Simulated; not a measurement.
# I4Hg2, PBE: a self-consistent calculation at fixed positions

Program: an electronic-structure code (development build), plane waves with its own PAW datasets. The cell is a known structure type with other elements put in, then strained and with its atoms displaced. It was generated, and needn't be a real material.

## Input

Lengths are in Å, energies in eV and positions fractional. Keys for the starting density, mixing and convergence are left out.

```yaml
crystal:
  lattice:
    - [0.004933, 0.239918, 6.391093]
    - [6.487329, -0.063341, 0.004925]
    - [3.181715, 5.611907, -2.968153]
  atoms:
    - { symbol: I, position: [0.116153, 0.096827, 0.246872] }
    - { symbol: I, position: [0.875427, 0.899282, 0.78103] }
    - { symbol: I, position: [0.36315, 0.331934, 0.748041] }
    - { symbol: I, position: [0.652846, 0.647724, 0.22968] }
    - { symbol: Hg, position: [0.238929, 0.967572, 0.009968] }
    - { symbol: Hg, position: [0.765339, 0.002601, 0.014854] }
kpoints:
  mp_grid: { grid: [3, 3, 3], shift: [0.0, 0.5, 0.5] }
magnetization:
  spin_polarized: false
scf:
  occupations: { method: fermi_dirac }
  lower_state_search: "off"
hamiltonian:
  pseudopotentials: { kind: paw }
  xc: pbe
basis:
  ecutwfc: 420
```

## Result

- Free energy: -57675.5889 eV per cell, -9612.5982 eV per atom (its zero depends on the PAW datasets)
- Energy extrapolated to zero smearing: -57675.5889 eV per cell
- Valence electrons: 108
- k-points at the start of the run: 14
- Spin: not polarised

Electrons near each atom are the smooth valence density's integral over a sphere (radii in Å: I 1.40, Hg 1.40). The spheres may overlap, only waves up to 11 Å⁻¹ are summed, and the values aren't ionic charges.

| Atom | Electrons |
|---|---|
| I 1 | 15.31 |
| I 2 | 15.44 |
| I 3 | 15.19 |
| I 4 | 15.27 |
| Hg 5 | 18.94 |
| Hg 6 | 19.19 |

Long-wave Fourier components of the smooth valence density, as the integral over the cell of the density times exp(-iG·r), in electrons:

| h k l | d, Å | Re | Im |
|---|---|---|---|
| 1 0 0 | 5.767 | 6.14 | 1.39 |
| 0 0 1 | 5.750 | 39.2 | -2.81 |
| 0 1 0 | 5.699 | 41.7 | 2.47 |
| 0 1 1 | 5.601 | 42.8 | 4.65 |
| 1 0 -1 | 5.404 | 0.46 | 5.41 |
| 1 1 0 | 4.553 | 2.60 | 0.57 |
| 1 -1 -1 | 4.541 | 4.32 | 0.81 |
| 1 -1 0 | 3.689 | 46.1 | -2.28 |
| 1 1 1 | 3.642 | -38.9 | -0.76 |
| 1 1 -1 | 3.502 | 48.5 | 2.45 |
| 1 -1 -2 | 3.451 | -44.2 | 1.57 |
| 1 0 1 | 3.402 | 6.03 | 0.91 |
| 0 1 -1 | 3.330 | 21.8 | 6.17 |
| 0 1 2 | 3.271 | 20.1 | 4.41 |

This state isn't known to be the ground state.
